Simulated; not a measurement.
# Sn2Se8Cu4Ba2, a composed functional: a self-consistent calculation at fixed positions

Program: an electronic-structure code (development build), plane waves with its own PAW datasets. The cell is a slab in vacuum. It was generated, and needn't be a real material.

## Input

Lengths are in Å, energies in eV and positions fractional. Keys for the starting density, mixing and convergence are left out.

```yaml
crystal:
  lattice:
    - [6.461581, 0.0, 0.0]
    - [-3.067089, 5.68611, 0.0]
    - [0.0, 0.0, 26.75262812]
  atoms:
    - { symbol: Sn, position: [0.427655, 0.726826, 0.52555604] }
    - { symbol: Sn, position: [0.738962, 0.443259, 0.3212383] }
    - { symbol: Se, position: [0.097481, 0.325887, 0.52656759] }
    - { symbol: Se, position: [0.328143, 0.11299, 0.3202604] }
    - { symbol: Se, position: [0.790266, 0.684702, 0.52580842] }
    - { symbol: Se, position: [0.689262, 0.805091, 0.31772579] }
    - { symbol: Se, position: [0.478477, 0.99705, 0.59764423] }
    - { symbol: Se, position: [0.988874, 0.496314, 0.65908115] }
    - { symbol: Se, position: [0.48958, 0.991828, 0.45303981] }
    - { symbol: Se, position: [0.99825, 0.500416, 0.39437776] }
    - { symbol: Cu, position: [0.786958, 0.37377, 0.57604557] }
    - { symbol: Cu, position: [0.367846, 0.804969, 0.68227421] }
    - { symbol: Cu, position: [0.794149, 0.366491, 0.47599124] }
    - { symbol: Cu, position: [0.365246, 0.798937, 0.37187186] }
    - { symbol: Ba, position: [0.98797, 0.998371, 0.62770279] }
    - { symbol: Ba, position: [0.991588, 0.998174, 0.42437911] }
kpoints:
  mp_grid: { grid: [3, 3, 1], shift: [0.0, 0.0, 0.0] }
magnetization:
  spin_polarized: false
scf:
  occupations: { method: fermi_dirac }
  lower_state_search: "off"
hamiltonian:
  pseudopotentials: { kind: paw }
  xc: { exchange: r2scan, correlation: pbesol }
efield:
  axis: 3
  dipole_correction: true
basis:
  ecutwfc: 500
```

## Result

- Free energy: -94470.9410 eV per cell, -5904.4338 eV per atom (its zero depends on the PAW datasets)
- Energy extrapolated to zero smearing: -94470.9014 eV per cell
- Valence electrons: 252
- k-points at the start of the run: 5
- Spin: not polarised

Electrons near each atom are the smooth valence density's integral over a sphere (radii in Å: Sn 1.40, Se 1.40, Cu 1.40, Ba 1.40). The spheres may overlap, only waves up to 11 Å⁻¹ are summed, and the values aren't ionic charges.

| Atom | Electrons |
|---|---|
| Sn 1 | 12.40 |
| Sn 2 | 12.24 |
| Se 3 | 15.21 |
| Se 4 | 15.01 |
| Se 5 | 15.27 |
| Se 6 | 15.05 |
| Se 7 | 15.22 |
| Se 8 | 15.09 |
| Se 9 | 15.25 |
| Se 10 | 15.27 |
| Cu 11 | 18.60 |
| Cu 12 | 18.24 |
| Cu 13 | 18.61 |
| Cu 14 | 18.54 |
| Ba 15 | 7.32 |
| Ba 16 | 7.33 |

Long-wave Fourier components of the smooth valence density, as its integral over the cell times exp(-iG·r), in electrons:

| h k l | d, Å | Re | Im |
|---|---|---|---|
| 0 0 1 | 26.753 | -186 | -13.9 |
| 0 0 2 | 13.376 | 49.9 | 8.07 |
| 0 0 3 | 8.918 | 36.8 | 12.7 |
| 0 0 4 | 6.688 | -24.4 | -26.5 |
| 1 0 0 | 5.687 | -8.29 | 19.7 |
| 0 1 0 | 5.686 | -8.08 | 20.3 |
| 1 0 1 | 5.563 | 8.14 | -9.30 |
| 1 0 -1 | 5.563 | -7.32 | -34.1 |
| 0 1 1 | 5.562 | 10.5 | -13.4 |
| 0 1 -1 | 5.562 | 11.2 | 0.05 |
| 1 -1 0 | 5.548 | -85.4 | -4.10 |
| 1 -1 1 | 5.433 | 52.3 | -21.0 |
| 1 -1 -1 | 5.433 | 78.5 | 21.5 |
| 0 0 5 | 5.351 | -31.0 | 21.9 |

This state isn't known to be the ground state.
